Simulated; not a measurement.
# IrIn6Ba2Sr, PBE: a self-consistent calculation at fixed positions

Program: an electronic-structure code (development build), plane waves with its own PAW datasets. The cell is a known structure type with other elements put in, at an estimated volume. It was generated, and needn't be a real material.

## Input

Lengths are in Å, energies in eV and positions fractional. Keys for the starting density, mixing and convergence are left out.

```yaml
crystal:
  lattice:
    - [7.042491, 0.0, 0.0]
    - [3.470025, 6.128265, 0.0]
    - [3.470025, 2.022849, 5.784778]
  atoms:
    - { symbol: Ir, position: [0.5, 0.5, 0.5] }
    - { symbol: In, position: [0.7222, 0.7222, 0.2747] }
    - { symbol: In, position: [0.2747, 0.7222, 0.7222] }
    - { symbol: In, position: [0.7222, 0.2747, 0.7222] }
    - { symbol: In, position: [0.2778, 0.2778, 0.7253] }
    - { symbol: In, position: [0.2778, 0.7253, 0.2778] }
    - { symbol: In, position: [0.7253, 0.2778, 0.2778] }
    - { symbol: Ba, position: [0.2505, 0.2505, 0.2505] }
    - { symbol: Ba, position: [0.7495, 0.7495, 0.7495] }
    - { symbol: Sr, position: [0.0, 0.0, 0.0] }
kpoints:
  mp_grid: { grid: [3, 3, 3], shift: [0.5, 0.5, 0.5] }
magnetization:
  spin_polarized: false
scf:
  occupations: { method: cold, width: 0.0857 }
  lower_state_search: "off"
hamiltonian:
  pseudopotentials: { kind: paw }
  xc: pbe
basis:
  ecutwfc: 420
```

## Result

- Free energy: -60955.2085 eV per cell, -6095.5208 eV per atom (its zero depends on the PAW datasets)
- Energy extrapolated to zero smearing: -60955.2116 eV per cell
- Valence electrons: 125
- k-points at the start of the run: 6
- Spin: not polarised

Electrons near each atom are the smooth valence density's integral over a sphere (radii in Å: Ir 1.40, In 1.40, Ba 1.40, Sr 1.40). The spheres may overlap, only waves up to 11 Å⁻¹ are summed, and the values aren't ionic charges.

| Atom | Electrons |
|---|---|
| Ir 1 | 17.74 |
| In 2 | 11.97 |
| In 3 | 11.97 |
| In 4 | 11.97 |
| In 5 | 11.97 |
| In 6 | 11.97 |
| In 7 | 11.97 |
| Ba 8 | 7.44 |
| Ba 9 | 7.44 |
| Sr 10 | 8.52 |

Long-wave Fourier components of the smooth valence density, as its integral over the cell times exp(-iG·r), in electrons:

| h k l | d, Å | Re | Im |
|---|---|---|---|
| 1 0 0 | 5.785 | -17.7 | 0.00 |
| 0 0 1 | 5.785 | -17.7 | 0.00 |
| 0 1 0 | 5.785 | -17.7 | 0.00 |
| 1 1 1 | 5.729 | -19.2 | 0.00 |
| 0 1 1 | 4.998 | 30.4 | 0.00 |
| 1 0 1 | 4.998 | 30.4 | 0.00 |
| 1 1 0 | 4.998 | 30.4 | 0.00 |
| 1 0 -1 | 3.547 | 10.7 | 0.00 |
| 1 -1 0 | 3.547 | 10.7 | 0.00 |
| 0 1 -1 | 3.547 | 10.7 | 0.00 |
| 1 2 1 | 3.521 | 11.1 | 0.00 |
| 2 1 1 | 3.521 | 11.1 | 0.00 |
| 1 1 2 | 3.521 | 11.1 | 0.00 |
| 1 -1 1 | 3.024 | -3.02 | 0.00 |

This state isn't known to be the ground state.
